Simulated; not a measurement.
# O6Hg3LuBa2, RPBE with spin-orbit coupling: a self-consistent calculation at fixed positions

Program: an electronic-structure code (development build), plane waves with its own PAW datasets. The cell is a known structure type with other elements put in, then strained and with its atoms displaced. It was generated, and needn't be a real material.

## Input

Lengths are in Å, energies in eV and positions fractional. Keys for the starting density, mixing and convergence are left out.

```yaml
crystal:
  lattice:
    - [4.070845, -0.064928, -0.002007]
    - [-0.064928, 4.060704, -0.065017]
    - [-0.006189, -0.200492, 12.920613]
  atoms:
    - { symbol: O, position: [0.991917, 0.008008, 0.155467] }
    - { symbol: O, position: [0.028776, 0.002037, 0.837857] }
    - { symbol: Hg, position: [0.013489, 0.003992, 0.36505] }
    - { symbol: Hg, position: [0.987072, 0.993936, 0.631876] }
    - { symbol: Lu, position: [0.490697, 0.492568, 0.505251] }
    - { symbol: Ba, position: [0.498166, 0.494256, 0.199046] }
    - { symbol: Ba, position: [0.490444, 0.497164, 0.795733] }
    - { symbol: Hg, position: [0.97604, 0.015228, 0.001009] }
    - { symbol: O, position: [0.994956, 0.48493, 0.393069] }
    - { symbol: O, position: [0.504925, 0.99264, 0.376464] }
    - { symbol: O, position: [0.997386, 0.496878, 0.614662] }
    - { symbol: O, position: [0.488779, 0.977453, 0.623717] }
kpoints:
  mp_grid: { grid: [5, 5, 2], shift: [0.5, 0.0, 0.0] }
magnetization:
  noncollinear: true
  spin_orbit: true
scf:
  occupations: { method: fermi_dirac }
hamiltonian:
  pseudopotentials: { kind: paw_fr }
  xc: rpbe
basis:
  ecutwfc: 420
```

## Result

- Free energy: -71710.1965 eV per cell, -5975.8497 eV per atom (its zero depends on the PAW datasets)
- Energy extrapolated to zero smearing: -71710.1378 eV per cell
- Valence electrons: 141
- k-points at the start of the run: 26
- Spin: spinor wavefunctions, with every site's spin moment under 0.01 μB

Electrons near each atom are the smooth valence density's integral over a sphere (radii in Å: O 0.95, Hg 1.40, Lu 1.40, Ba 1.40). The spheres may overlap, only waves up to 11 Å⁻¹ are summed, and the values aren't ionic charges.

| Atom | Electrons |
|---|---|
| O 1 | 5.60 |
| O 2 | 5.55 |
| Hg 3 | 19.13 |
| Hg 4 | 19.16 |
| Lu 5 | 22.67 |
| Ba 6 | 7.34 |
| Ba 7 | 7.36 |
| Hg 8 | 18.73 |
| O 9 | 5.71 |
| O 10 | 5.71 |
| O 11 | 5.73 |
| O 12 | 5.73 |

Long-wave Fourier components of the smooth valence density, as its integral over the cell times exp(-iG·r), in electrons:

| h k l | d, Å | Re | Im |
|---|---|---|---|
| 0 0 1 | 12.916 | -36.4 | 0.89 |
| 0 0 2 | 6.458 | 21.6 | -2.43 |
| 0 0 3 | 4.305 | 14.0 | 0.93 |
| 1 0 0 | 4.069 | 25.4 | 0.08 |
| 0 1 0 | 4.058 | 25.6 | -2.40 |
| 0 1 -1 | 3.906 | 19.0 | -0.07 |
| 1 0 -1 | 3.883 | 16.3 | 3.63 |
| 1 0 1 | 3.879 | 16.1 | 2.18 |
| 0 1 1 | 3.837 | 16.0 | -2.25 |
| 0 1 -2 | 3.486 | -7.47 | -3.21 |
| 1 0 -2 | 3.446 | -5.82 | 0.79 |
| 1 0 2 | 3.440 | -0.24 | 2.57 |
| 0 1 2 | 3.388 | -4.90 | -0.77 |
| 0 0 4 | 3.229 | -16.4 | -3.17 |

This state isn't known to be the ground state.
